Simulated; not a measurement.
# AuRb2Br6, r2SCAN: a self-consistent calculation at fixed positions

Program: an electronic-structure code (development build), plane waves with its own PAW datasets. The cell is a known structure type with other elements put in, then strained and with its atoms displaced. It was generated, and needn't be a real material.

## Input

Lengths are in Å, energies in eV and positions fractional. Keys for the starting density, mixing and convergence are left out.

```yaml
crystal:
  lattice:
    - [0.003406, 5.059979, 5.055126]
    - [5.078898, -0.017, 5.075531]
    - [5.069583, 5.07107, -0.007685]
  atoms:
    - { symbol: Au, position: [0.958997, 0.016572, 0.00893] }
    - { symbol: Rb, position: [0.26757, 0.29046, 0.186862] }
    - { symbol: Rb, position: [0.757281, 0.751777, 0.705981] }
    - { symbol: Br, position: [0.723561, 0.23137, 0.204227] }
    - { symbol: Br, position: [0.282733, 0.742604, 0.211342] }
    - { symbol: Br, position: [0.273629, 0.730711, 0.766187] }
    - { symbol: Br, position: [0.738969, 0.312485, 0.7608] }
    - { symbol: Br, position: [0.237322, 0.257543, 0.765975] }
    - { symbol: Br, position: [0.771468, 0.799904, 0.221951] }
kpoints:
  mp_grid: { grid: [3, 3, 3], shift: [0.0, 0.0, 0.0] }
magnetization:
  spin_polarized: false
scf:
  occupations: { method: tetrahedron }
  lower_state_search: "off"
hamiltonian:
  pseudopotentials: { kind: paw }
  xc: r2scan
basis:
  ecutwfc: 500
```

## Result

- Free energy: -36480.3288 eV per cell, -4053.3699 eV per atom (its zero depends on the PAW datasets)
- Valence electrons: 79
- k-points at the start of the run: 14
- Spin: not polarised

Electrons near each atom are the smooth valence density's integral over a sphere (radii in Å: Au 1.40, Rb 1.40, Br 1.40). The spheres may overlap, only waves up to 11 Å⁻¹ are summed, and the values aren't ionic charges.

| Atom | Electrons |
|---|---|
| Au 1 | 18.63 |
| Rb 2 | 7.50 |
| Rb 3 | 7.48 |
| Br 4 | 6.64 |
| Br 5 | 6.08 |
| Br 6 | 6.09 |
| Br 7 | 6.23 |
| Br 8 | 6.10 |
| Br 9 | 6.74 |

Long-wave Fourier components of the smooth valence density, as its integral over the cell times exp(-iG·r), in electrons:

| h k l | d, Å | Re | Im |
|---|---|---|---|
| 0 1 0 | 5.875 | 13.6 | -1.26 |
| 0 0 1 | 5.860 | 22.5 | -0.11 |
| 1 1 1 | 5.848 | 25.0 | 1.93 |
| 1 0 0 | 5.843 | 13.3 | 3.99 |
| 1 0 1 | 5.074 | 12.2 | 0.65 |
| 0 1 1 | 5.072 | 12.5 | -9.57 |
| 1 1 0 | 5.069 | 13.1 | 6.00 |
| 0 1 -1 | 3.596 | 14.9 | -1.40 |
| 1 2 1 | 3.590 | 15.9 | -2.14 |
| 1 -1 0 | 3.589 | 15.2 | 6.49 |
| 1 1 2 | 3.585 | 16.5 | 2.56 |
| 1 0 -1 | 3.581 | 14.0 | 0.00 |
| 2 1 1 | 3.576 | 14.1 | 9.66 |
| 1 -1 1 | 3.066 | 12.6 | 4.45 |

This state isn't known to be the ground state.
